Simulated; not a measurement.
# S2Tl4, PBE with spin-orbit coupling: a self-consistent calculation at fixed positions

Program: an electronic-structure code (development build), plane waves with its own PAW datasets. The cell is strained, with displaced atoms. It was generated, and needn't be a real material.

## Input

Lengths are in Å, energies in eV and positions fractional. Keys for the starting density, mixing and convergence are left out.

```yaml
crystal:
  lattice:
    - [6.174351, 0.041868, -0.001454]
    - [-3.050917, 5.270093, 0.026169]
    - [-0.0019, 0.038377, 8.015899]
  atoms:
    - { symbol: S, position: [0.304887, 0.653734, 0.235768] }
    - { symbol: S, position: [0.739207, 0.384354, 0.772412] }
    - { symbol: Tl, position: [0.006872, 0.003384, 0.004769] }
    - { symbol: Tl, position: [0.98574, 0.010887, 0.525507] }
    - { symbol: Tl, position: [0.674966, 0.315928, 0.260406] }
    - { symbol: Tl, position: [0.281188, 0.62311, 0.797374] }
kpoints:
  mp_grid: { grid: [4, 4, 3], shift: [0.5, 0.0, 0.0] }
magnetization:
  noncollinear: true
  spin_orbit: true
scf:
  occupations: { method: fermi_dirac, width: 0.1364 }
hamiltonian:
  pseudopotentials: { kind: paw_fr }
  xc: pbe
basis:
  ecutwfc: 420
```

## Result

- Free energy: -47722.8696 eV per cell, -7953.8116 eV per atom (its zero depends on the PAW datasets)
- Energy extrapolated to zero smearing: -47722.8224 eV per cell
- Valence electrons: 64
- k-points at the start of the run: 24
- Spin: spinor wavefunctions, with every site's spin moment under 0.01 μB

Electrons near each atom are the smooth valence density's integral over a sphere (radii in Å: S 1.32, Tl 1.40). The spheres may overlap, only waves up to 11 Å⁻¹ are summed, and the values aren't ionic charges.

| Atom | Electrons |
|---|---|
| S 1 | 4.97 |
| S 2 | 5.00 |
| Tl 3 | 11.09 |
| Tl 4 | 11.08 |
| Tl 5 | 11.09 |
| Tl 6 | 11.13 |

Long-wave Fourier components of the smooth valence density, as its integral over the cell times exp(-iG·r), in electrons:

| h k l | d, Å | Re | Im |
|---|---|---|---|
| 0 0 1 | 8.016 | 4.09 | 1.00 |
| 1 0 0 | 5.364 | 11.8 | -0.19 |
| 1 -1 0 | 5.301 | 2.41 | 2.19 |
| 0 1 0 | 5.290 | 2.52 | -2.32 |
| 1 0 1 | 4.467 | 8.44 | 0.62 |
| 1 0 -1 | 4.449 | -8.99 | -9.09 |
| 0 1 1 | 4.435 | -10.7 | 0.64 |
| 1 -1 -1 | 4.433 | 6.78 | -1.13 |
| 1 -1 1 | 4.411 | -9.66 | 3.07 |
| 0 1 -1 | 4.396 | 6.21 | 5.00 |
| 0 0 2 | 4.008 | -6.50 | 3.20 |
| 1 0 2 | 3.217 | 22.2 | -4.23 |
| 0 1 2 | 3.209 | 24.1 | -5.11 |
| 1 -1 -2 | 3.205 | 26.9 | 7.12 |

This state isn't known to be the ground state.
